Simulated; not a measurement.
# Ag3CdLu, PBE: a self-consistent calculation at fixed positions

Program: an electronic-structure code (development build), plane waves with its own PAW datasets. The cell is a crystal's, with a point defect. It was generated, and needn't be a real material.

## Input

Lengths are in Å, energies in eV and positions fractional. Keys for the starting density, mixing and convergence are left out.

```yaml
crystal:
  lattice:
    - [-0.001558, 0.029239, 4.259831]
    - [3.421764, -3.347924, 2.105216]
    - [3.43742, 3.362021, -2.107716]
  atoms:
    - { symbol: Ag, position: [0.401179, 0.812493, 0.58038] }
    - { symbol: Ag, position: [0.191434, 0.392886, 0.80468] }
    - { symbol: Ag, position: [0.594207, 0.205636, 0.40339] }
    - { symbol: Cd, position: [0.802904, 0.604241, 0.189454] }
    - { symbol: Lu, position: [0.002156, 0.99999, 0.985931] }
kpoints:
  mp_grid: { grid: [5, 4, 4], shift: [0.0, 0.5, 0.5] }
magnetization:
  spin_polarized: false
scf:
  occupations: { method: fermi_dirac }
  lower_state_search: "off"
hamiltonian:
  pseudopotentials: { kind: paw }
  xc: pbe
basis:
  ecutwfc: 420
```

## Result

- Free energy: -45759.4323 eV per cell, -9151.8865 eV per atom (its zero depends on the PAW datasets)
- Energy extrapolated to zero smearing: -45759.4054 eV per cell
- Valence electrons: 102
- k-points at the start of the run: 40
- Spin: not polarised

Electrons near each atom are the smooth valence density's integral over a sphere (radii in Å: Ag 1.40, Cd 1.40, Lu 1.40). The spheres may overlap, only waves up to 11 Å⁻¹ are summed, and the values aren't ionic charges.

| Atom | Electrons |
|---|---|
| Ag 1 | 18.09 |
| Ag 2 | 18.09 |
| Ag 3 | 18.08 |
| Cd 4 | 18.83 |
| Lu 5 | 22.89 |

Long-wave Fourier components of the smooth valence density, as its integral over the cell times exp(-iG·r), in electrons:

| h k l | d, Å | Re | Im |
|---|---|---|---|
| 0 0 1 | 4.817 | 5.45 | -0.11 |
| 0 1 0 | 4.797 | 5.70 | -0.32 |
| 1 0 0 | 3.623 | 5.51 | 0.36 |
| 1 0 -1 | 3.620 | 7.91 | -1.79 |
| 1 1 0 | 3.617 | 1.62 | -1.68 |
| 1 1 -1 | 3.578 | 3.57 | -0.73 |
| 0 1 1 | 3.430 | 5.29 | 2.77 |
| 0 1 -1 | 3.369 | 0.03 | -2.45 |
| 1 1 1 | 2.493 | 3.44 | 0.91 |
| 1 -1 -1 | 2.489 | 58.8 | -1.36 |
| 1 0 1 | 2.483 | 58.7 | 3.35 |
| 1 0 -2 | 2.479 | -1.56 | -3.19 |
| 1 -1 0 | 2.478 | 4.79 | -2.19 |
| 1 2 0 | 2.472 | 58.3 | -1.62 |

This state isn't known to be the ground state.
